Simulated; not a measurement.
# Y2Co4, PBE: a self-consistent calculation at fixed positions

Program: an electronic-structure code (development build), plane waves with its own PAW datasets. The cell is a known structure type with other elements put in, at an estimated volume. It was generated, and needn't be a real material.

## Input

Lengths are in Å, energies in eV and positions fractional. Keys for the starting density, mixing and convergence are left out.

```yaml
crystal:
  lattice:
    - [0.0, 3.64634, 3.64634]
    - [3.64634, 0.0, 3.64634]
    - [3.64634, 3.64634, 0.0]
  atoms:
    - { symbol: "Y", position: [0.0, 0.0, 0.0] }
    - { symbol: "Y", position: [0.25, 0.25, 0.25] }
    - { symbol: Co, position: [0.625, 0.625, 0.625] }
    - { symbol: Co, position: [0.125, 0.625, 0.625] }
    - { symbol: Co, position: [0.625, 0.625, 0.125] }
    - { symbol: Co, position: [0.625, 0.125, 0.625] }
kpoints:
  mp_grid: { grid: [4, 4, 4], shift: [0.0, 0.0, 0.0] }
magnetization:
  spin_polarized: false
scf:
  occupations: { method: fermi_dirac, width: 0.0995 }
  lower_state_search: "off"
hamiltonian:
  pseudopotentials: { kind: paw }
  xc: pbe
basis:
  ecutwfc: 420
```

## Result

- Free energy: -28202.8536 eV per cell, -4700.4756 eV per atom (its zero depends on the PAW datasets)
- Energy extrapolated to zero smearing: -28202.6961 eV per cell
- Valence electrons: 90
- k-points at the start of the run: 8
- Spin: not polarised

Electrons near each atom are the smooth valence density's integral over a sphere (radii in Å: Y 1.40, Co 1.39). The spheres may overlap, only waves up to 11 Å⁻¹ are summed, and the values aren't ionic charges.

| Atom | Electrons |
|---|---|
| Y 1 | 9.04 |
| Y 2 | 9.04 |
| Co 3 | 16.69 |
| Co 4 | 16.69 |
| Co 5 | 16.69 |
| Co 6 | 16.69 |

Long-wave Fourier components of the smooth valence density, as its integral over the cell times exp(-iG·r), in electrons:

| h k l | d, Å | Re | Im |
|---|---|---|---|
| 1 1 1 | 4.210 | -13.2 | -13.2 |
| 0 1 0 | 4.210 | -13.2 | 13.2 |
| 1 0 0 | 4.210 | -13.2 | 13.2 |
| 0 0 1 | 4.210 | -13.2 | 13.2 |
| 1 1 2 | 2.578 | 8.58 | 0.00 |
| 1 2 1 | 2.578 | 8.58 | 0.00 |
| 1 -1 0 | 2.578 | 8.58 | 0.00 |
| 2 1 1 | 2.578 | 8.58 | 0.00 |
| 0 1 -1 | 2.578 | 8.58 | 0.00 |
| 1 0 -1 | 2.578 | 8.58 | 0.00 |
| 0 1 2 | 2.199 | 18.0 | 18.0 |
| 0 2 1 | 2.199 | 18.0 | 18.0 |
| 1 0 2 | 2.199 | 18.0 | 18.0 |
| 1 2 0 | 2.199 | 18.0 | 18.0 |

This state isn't known to be the ground state.
